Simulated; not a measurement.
# GaSiHCa, a composed functional: a self-consistent calculation at fixed positions

Program: an electronic-structure code (development build), plane waves with its own PAW datasets. The cell is a crystal's, with a point defect. It was generated, and needn't be a real material.

## Input

Lengths are in Å, energies in eV and positions fractional. Keys for the starting density, mixing and convergence are left out.

```yaml
crystal:
  lattice:
    - [4.309337, 0.062008, -0.155792]
    - [-2.100968, 3.564549, -0.023805]
    - [-0.18137, -0.136715, 4.915728]
  atoms:
    - { symbol: Ga, position: [0.691692, 0.348798, 0.9431] }
    - { symbol: Si, position: [0.35858, 0.685145, 0.453983] }
    - { symbol: H, position: [0.665965, 0.308468, 0.560714] }
    - { symbol: Ca, position: [0.964193, 0.947581, 0.999514] }
kpoints:
  mp_grid: { grid: [5, 5, 4], shift: [0.5, 0.5, 0.0] }
magnetization:
  spin_polarized: false
scf:
  occupations: { method: fermi_dirac }
  lower_state_search: "off"
hamiltonian:
  pseudopotentials: { kind: paw }
  xc: { exchange: r2scan, correlation: pbe }
basis:
  ecutwfc: 500
```

## Result

- Free energy: -6261.4969 eV per cell, -1565.3742 eV per atom (its zero depends on the PAW datasets)
- Energy extrapolated to zero smearing: -6261.4740 eV per cell
- Valence electrons: 28
- k-points at the start of the run: 51
- Spin: not polarised

Electrons near each atom are the smooth valence density's integral over a sphere (radii in Å: Ga 1.40, Si 1.40, H 0.66, Ca 1.40). The spheres may overlap, only waves up to 11 Å⁻¹ are summed, and the values aren't ionic charges.

| Atom | Electrons |
|---|---|
| Ga 1 | 12.27 |
| Si 2 | 2.77 |
| H 3 | 0.54 |
| Ca 4 | 8.83 |

Long-wave Fourier components of the smooth valence density, as its integral over the cell times exp(-iG·r), in electrons:

| h k l | d, Å | Re | Im |
|---|---|---|---|
| 0 0 1 | 4.900 | 14.9 | 3.50 |
| 1 0 0 | 3.732 | 1.30 | 10.2 |
| 1 -1 0 | 3.647 | -0.35 | -8.15 |
| 0 1 0 | 3.590 | -0.75 | -5.24 |
| 1 0 -1 | 3.108 | 7.00 | 10.7 |
| 0 1 -1 | 2.975 | -2.17 | -3.57 |
| 1 -1 -1 | 2.973 | -1.38 | -6.23 |
| 1 -1 1 | 2.880 | 4.47 | -9.42 |
| 1 0 1 | 2.847 | -0.20 | 7.89 |
| 0 1 1 | 2.824 | 3.56 | -6.88 |
| 0 0 2 | 2.450 | 11.5 | 5.03 |
| 2 -1 0 | 2.150 | 11.5 | -1.19 |
| 1 0 -2 | 2.139 | 5.90 | 7.83 |
| 1 1 0 | 2.115 | 10.8 | 0.25 |

This state isn't known to be the ground state.
